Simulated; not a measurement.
# PdICs2Br4, PBE: a self-consistent calculation at fixed positions

Program: an electronic-structure code (development build), plane waves with its own PAW datasets. The cell is a crystal's, with a point defect. It was generated, and needn't be a real material.

## Input

Lengths are in Å, energies in eV and positions fractional. Keys for the starting density, mixing and convergence are left out.

```yaml
crystal:
  lattice:
    - [-4.200869, 4.319573, 4.334307]
    - [4.268019, -4.323772, 4.400978]
    - [4.060636, 4.183539, -4.338231]
  atoms:
    - { symbol: Pd, position: [0.998421, 0.027532, 0.010942] }
    - { symbol: I, position: [0.298552, 0.393395, 0.020926] }
    - { symbol: Cs, position: [0.725386, 0.191157, 0.419638] }
    - { symbol: Cs, position: [0.259514, 0.751769, 0.501122] }
    - { symbol: Br, position: [0.174883, 0.188802, 0.353658] }
    - { symbol: Br, position: [0.231075, 0.813739, 0.032036] }
    - { symbol: Br, position: [0.84262, 0.824482, 0.591296] }
    - { symbol: Br, position: [0.78003, 0.153741, 0.989954] }
kpoints:
  mp_grid: { grid: [3, 3, 3], shift: [0.5, 0.5, 0.5] }
magnetization:
  spin_polarized: false
scf:
  occupations: { method: fermi_dirac }
  lower_state_search: "off"
hamiltonian:
  pseudopotentials: { kind: paw }
  xc: pbe
basis:
  ecutwfc: 420
```

## Result

- Free energy: -36964.6614 eV per cell, -4620.5827 eV per atom (its zero depends on the PAW datasets)
- Energy extrapolated to zero smearing: -36964.5917 eV per cell
- Valence electrons: 81
- k-points at the start of the run: 14
- Spin: not polarised

Electrons near each atom are the smooth valence density's integral over a sphere (radii in Å: Pd 1.40, I 1.40, Cs 1.40, Br 1.40). The spheres may overlap, only waves up to 11 Å⁻¹ are summed, and the values aren't ionic charges.

| Atom | Electrons |
|---|---|
| Pd 1 | 18.03 |
| I 2 | 15.03 |
| Cs 3 | 6.71 |
| Cs 4 | 6.69 |
| Br 5 | 6.71 |
| Br 6 | 6.07 |
| Br 7 | 6.12 |
| Br 8 | 6.48 |

Long-wave Fourier components of the smooth valence density, as its integral over the cell times exp(-iG·r), in electrons:

| h k l | d, Å | Re | Im |
|---|---|---|---|
| 0 1 -1 | 6.093 | 14.0 | -12.4 |
| 1 0 0 | 6.090 | 17.6 | -14.4 |
| 0 1 0 | 6.072 | 16.7 | -11.0 |
| 1 -1 0 | 6.049 | 17.2 | 14.0 |
| 1 0 -1 | 5.981 | 16.9 | -13.4 |
| 0 0 1 | 5.851 | 21.1 | -8.24 |
| 1 1 -1 | 4.367 | 15.5 | 9.23 |
| 1 -1 1 | 4.250 | 21.5 | 9.14 |
| 1 -1 -1 | 4.162 | 18.2 | 10.1 |
| 0 2 -1 | 3.560 | 24.1 | 5.75 |
| 1 -2 1 | 3.523 | -1.87 | 8.62 |
| 2 0 -1 | 3.522 | 10.5 | 3.29 |
| 1 1 0 | 3.517 | 18.6 | 11.2 |
| 2 -1 0 | 3.503 | 15.1 | -7.75 |

This state isn't known to be the ground state.
